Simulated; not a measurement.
# TiC, r2SCAN: a self-consistent calculation at fixed positions

Program: an electronic-structure code (development build), plane waves with its own PAW datasets. The cell matches entry 1539505 of the Crystallography Open Database, at 0.993 times its volume per atom.

## Input

Lengths are in Å, energies in eV and positions fractional. Keys for the starting density, mixing and convergence are left out.

```yaml
crystal:
  lattice:
    - [0.0, 2.16962, 2.16962]
    - [2.16962, 0.0, 2.16962]
    - [2.16962, 2.16962, 0.0]
  atoms:
    - { symbol: Ti, position: [0.0, 0.0, 0.0] }
    - { symbol: C, position: [0.5, 0.5, 0.5] }
kpoints:
  mp_grid: { grid: [7, 7, 7], shift: [0.0, 0.0, 0.0] }
magnetization:
  spin_polarized: false
scf:
  occupations: { method: methfessel_paxton, width: 0.2154 }
  lower_state_search: "off"
hamiltonian:
  pseudopotentials: { kind: paw }
  xc: r2scan
basis:
  ecutwfc: 500
```

## Result

- Free energy: -2758.0106 eV per cell, -1379.0053 eV per atom (its zero depends on the PAW datasets)
- Energy extrapolated to zero smearing: -2758.0101 eV per cell
- Valence electrons: 16
- k-points at the start of the run: 20
- Spin: not polarised

Electrons near each atom are the smooth valence density's integral over a sphere (radii in Å: Ti 1.40, C 1.06). The spheres may overlap, only waves up to 11 Å⁻¹ are summed, and the values aren't ionic charges.

| Atom | Electrons |
|---|---|
| Ti 1 | 11.47 |
| C 2 | 3.96 |

Long-wave Fourier components of the smooth valence density, as its integral over the cell times exp(-iG·r), in electrons:

| h k l | d, Å | Re | Im |
|---|---|---|---|
| 0 0 1 | 2.505 | 4.24 | 0.00 |
| 0 1 0 | 2.505 | 4.24 | 0.00 |
| 1 0 0 | 2.505 | 4.24 | 0.00 |
| 1 1 1 | 2.505 | 4.24 | 0.00 |
| 0 1 1 | 2.170 | 6.77 | 0.00 |
| 1 0 1 | 2.170 | 6.77 | 0.00 |
| 1 1 0 | 2.170 | 6.77 | 0.00 |
| 0 1 -1 | 1.534 | 3.58 | 0.00 |
| 1 0 -1 | 1.534 | 3.58 | 0.00 |
| 1 1 2 | 1.534 | 3.58 | 0.00 |
| 1 2 1 | 1.534 | 3.58 | 0.00 |
| 1 -1 0 | 1.534 | 3.58 | 0.00 |
| 2 1 1 | 1.534 | 3.58 | 0.00 |
| 0 1 2 | 1.308 | 1.97 | 0.00 |

This state isn't known to be the ground state.
